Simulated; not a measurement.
# Te3, r2SCAN: a self-consistent calculation at fixed positions

Program: an electronic-structure code (development build), plane waves with its own PAW datasets. The cell matches entry 1533530 of the Crystallography Open Database, at 0.965 times its volume per atom.

## Input

Lengths are in Å, energies in eV and positions fractional. Keys for the starting density, mixing and convergence are left out.

```yaml
crystal:
  lattice:
    - [4.18400133, 2.34314352, 0.0]
    - [4.18400133, -2.34314352, 0.0]
    - [-0.12890649, 0.0, -3.91052589]
  atoms:
    - { symbol: Te, position: [0.324, 0.324, 0.325] }
    - { symbol: Te, position: [0.676, 0.676, 0.675] }
    - { symbol: Te, position: [0.0, 0.0, 0.0] }
kpoints:
  mp_grid: { grid: [5, 5, 5], shift: [0.0, 0.0, 0.5] }
magnetization:
  spin_polarized: false
scf:
  occupations: { method: gaussian, width: 0.032 }
  lower_state_search: "off"
hamiltonian:
  pseudopotentials: { kind: paw }
  xc: r2scan
basis:
  ecutwfc: 500
```

## Result

- Free energy: -20983.4385 eV per cell, -6994.4795 eV per atom (its zero depends on the PAW datasets)
- Energy extrapolated to zero smearing: -20983.4382 eV per cell
- Valence electrons: 48
- k-points at the start of the run: 39
- Spin: not polarised

Electrons near each atom are the smooth valence density's integral over a sphere (radii in Å: Te 1.40). The spheres may overlap, only waves up to 11 Å⁻¹ are summed, and the values aren't ionic charges.

| Atom | Electrons |
|---|---|
| Te 1 | 14.09 |
| Te 2 | 14.09 |
| Te 3 | 14.09 |

Long-wave Fourier components of the smooth valence density, as its integral over the cell times exp(-iG·r), in electrons:

| h k l | d, Å | Re | Im |
|---|---|---|---|
| 1 1 0 | 4.182 | -2.28 | 0.00 |
| 0 1 0 | 4.088 | 1.19 | 0.00 |
| 1 0 0 | 4.088 | 1.19 | 0.00 |
| 0 0 1 | 3.910 | 1.03 | 0.00 |
| 1 1 -1 | 2.904 | 1.03 | 0.00 |
| 0 1 -1 | 2.849 | 26.8 | 0.00 |
| 1 0 -1 | 2.849 | 26.8 | 0.00 |
| 1 1 1 | 2.810 | 26.1 | 0.00 |
| 0 1 1 | 2.803 | -1.63 | 0.00 |
| 1 0 1 | 2.803 | -1.63 | 0.00 |
| 1 2 0 | 2.396 | 22.3 | 0.00 |
| 2 1 0 | 2.396 | 22.3 | 0.00 |
| 1 -1 0 | 2.343 | 21.9 | 0.00 |
| 2 2 0 | 2.091 | 2.76 | 0.00 |

This state isn't known to be the ground state.
